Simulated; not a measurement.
# Y2Mn2O6, PBE: a self-consistent calculation at fixed positions

Program: an electronic-structure code (development build), plane waves with its own PAW datasets. The cell is disordered. It was generated, and needn't be a real material.

## Input

Lengths are in Å, energies in eV and positions fractional. Keys for the starting density, mixing and convergence are left out.

```yaml
crystal:
  lattice:
    - [4.826241, -0.503895, 0.08449]
    - [-0.320967, 6.590552, -0.276064]
    - [0.184661, -0.063081, 4.644336]
  atoms:
    - { symbol: "Y", position: [0.88781, 0.301982, 0.064517] }
    - { symbol: "Y", position: [0.368704, 0.99328, 0.74784] }
    - { symbol: Mn, position: [0.433338, 0.464719, 0.757173] }
    - { symbol: Mn, position: [0.902345, 0.672813, 0.534905] }
    - { symbol: O, position: [0.541608, 0.542957, 0.2614] }
    - { symbol: O, position: [0.808587, 0.829615, 0.140745] }
    - { symbol: O, position: [0.881495, 0.013585, 0.566572] }
    - { symbol: O, position: [0.362336, 0.215329, 0.232197] }
    - { symbol: O, position: [0.209533, 0.857637, 0.244063] }
    - { symbol: O, position: [0.098966, 0.252837, 0.539322] }
kpoints:
  mp_grid: { grid: [4, 3, 4], shift: [0.0, 0.0, 0.0] }
magnetization:
  spin_polarized: false
scf:
  occupations: { method: fermi_dirac }
  lower_state_search: "off"
hamiltonian:
  pseudopotentials: { kind: paw }
  xc: pbe
basis:
  ecutwfc: 420
```

## Result

- Free energy: -18886.3648 eV per cell, -1888.6365 eV per atom (its zero depends on the PAW datasets)
- Energy extrapolated to zero smearing: -18886.1067 eV per cell
- Valence electrons: 88
- k-points at the start of the run: 26
- Spin: not polarised

Electrons near each atom are the smooth valence density's integral over a sphere (radii in Å: Y 1.40, Mn 1.40, O 0.95). The spheres may overlap, only waves up to 11 Å⁻¹ are summed, and the values aren't ionic charges.

| Atom | Electrons |
|---|---|
| Y 1 | 8.69 |
| Y 2 | 8.68 |
| Mn 3 | 14.05 |
| Mn 4 | 14.07 |
| O 5 | 5.36 |
| O 6 | 5.28 |
| O 7 | 5.46 |
| O 8 | 5.43 |
| O 9 | 5.39 |
| O 10 | 5.47 |

Long-wave Fourier components of the smooth valence density, as its integral over the cell times exp(-iG·r), in electrons:

| h k l | d, Å | Re | Im |
|---|---|---|---|
| 0 1 0 | 6.519 | -6.07 | 0.25 |
| 1 0 0 | 4.790 | 2.19 | -0.90 |
| 0 0 1 | 4.635 | -11.0 | 3.34 |
| 1 -1 0 | 4.170 | 19.0 | -10.6 |
| 0 1 -1 | 3.868 | -2.37 | -3.97 |
| 0 1 1 | 3.693 | 3.21 | -12.9 |
| 1 1 0 | 3.611 | -0.54 | 2.07 |
| 1 0 1 | 3.418 | -6.23 | -7.43 |
| 0 2 0 | 3.259 | 1.04 | 3.13 |
| 1 0 -1 | 3.250 | -15.1 | 5.03 |
| 1 -1 1 | 3.223 | -11.5 | 8.85 |
| 1 -1 -1 | 2.990 | -3.56 | 3.21 |
| 1 -2 0 | 2.905 | -27.2 | -1.68 |
| 1 1 1 | 2.863 | 3.08 | -3.74 |

This state isn't known to be the ground state.
